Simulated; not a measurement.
# LuOs2Si2, HSE06: a self-consistent calculation at fixed positions

Program: an electronic-structure code (development build), plane waves with its own PAW datasets. The cell is a known structure type with other elements put in, at an estimated volume. It was generated, and needn't be a real material.

## Input

Lengths are in Å, energies in eV and positions fractional. Keys for the starting density, mixing and convergence are left out.

```yaml
crystal:
  lattice:
    - [0.0, 4.129222, 0.0]
    - [4.129222, 0.0, 0.0]
    - [2.064611, 2.064611, -4.824316]
  atoms:
    - { symbol: Lu, position: [0.0, 0.0, 0.0] }
    - { symbol: Os, position: [0.75, 0.25, 0.5], spin: 2.0 }
    - { symbol: Os, position: [0.25, 0.75, 0.5], spin: 2.0 }
    - { symbol: Si, position: [0.375, 0.375, 0.25] }
    - { symbol: Si, position: [0.625, 0.625, 0.75] }
kpoints:
  mp_grid: { grid: [3, 3, 2], shift: [0, 0, 0] }
magnetization:
  spin_polarized: true
scf:
  occupations: { method: fermi_dirac, width: 0.1072 }
hamiltonian:
  pseudopotentials: { kind: paw }
  xc: hse06
basis:
  ecutwfc: 420
```

## Result

The hybrid ran on the mesh above. Its free energy and density were then corrected to a 5×5×4 mesh, by adding the change that a PBE run showed between the two meshes.

- Free energy: -38780.4088 eV per cell, -7756.0818 eV per atom (its zero depends on the PAW datasets)
- Valence electrons: 65
- k-points at the start of the run: 8
- Spin: collinear, with every site's spin moment under 0.01 μB

Electrons near each atom are the smooth valence density's integral over a sphere (radii in Å: Lu 1.40, Os 1.40, Si 1.40). The spheres may overlap, only waves up to 11 Å⁻¹ are summed, and the values aren't ionic charges.

| Atom | Electrons |
|---|---|
| Lu 1 | 22.78 |
| Os 2 | 15.20 |
| Os 3 | 15.20 |
| Si 4 | 4.17 |
| Si 5 | 4.17 |

Long-wave Fourier components of the smooth valence density, as its integral over the cell times exp(-iG·r), in electrons:

| h k l | d, Å | Re | Im |
|---|---|---|---|
| 0 0 1 | 4.824 | -4.50 | 0.00 |
| 0 1 0 | 3.796 | 16.7 | 0.00 |
| 0 1 1 | 3.796 | 16.7 | 0.00 |
| 1 0 0 | 3.796 | 16.7 | 0.00 |
| 1 0 1 | 3.796 | 16.7 | 0.00 |
| 1 1 1 | 2.920 | 1.14 | 0.00 |
| 1 -1 0 | 2.920 | 1.16 | 0.00 |
| 0 1 2 | 2.537 | 16.2 | 0.00 |
| 0 1 -1 | 2.537 | 16.2 | 0.00 |
| 1 0 2 | 2.537 | 16.2 | 0.00 |
| 1 0 -1 | 2.537 | 16.2 | 0.00 |
| 1 1 0 | 2.498 | 29.7 | 0.00 |
| 1 1 2 | 2.498 | 29.7 | 0.00 |
| 1 -1 1 | 2.498 | 29.7 | 0.00 |

This state isn't known to be the ground state.
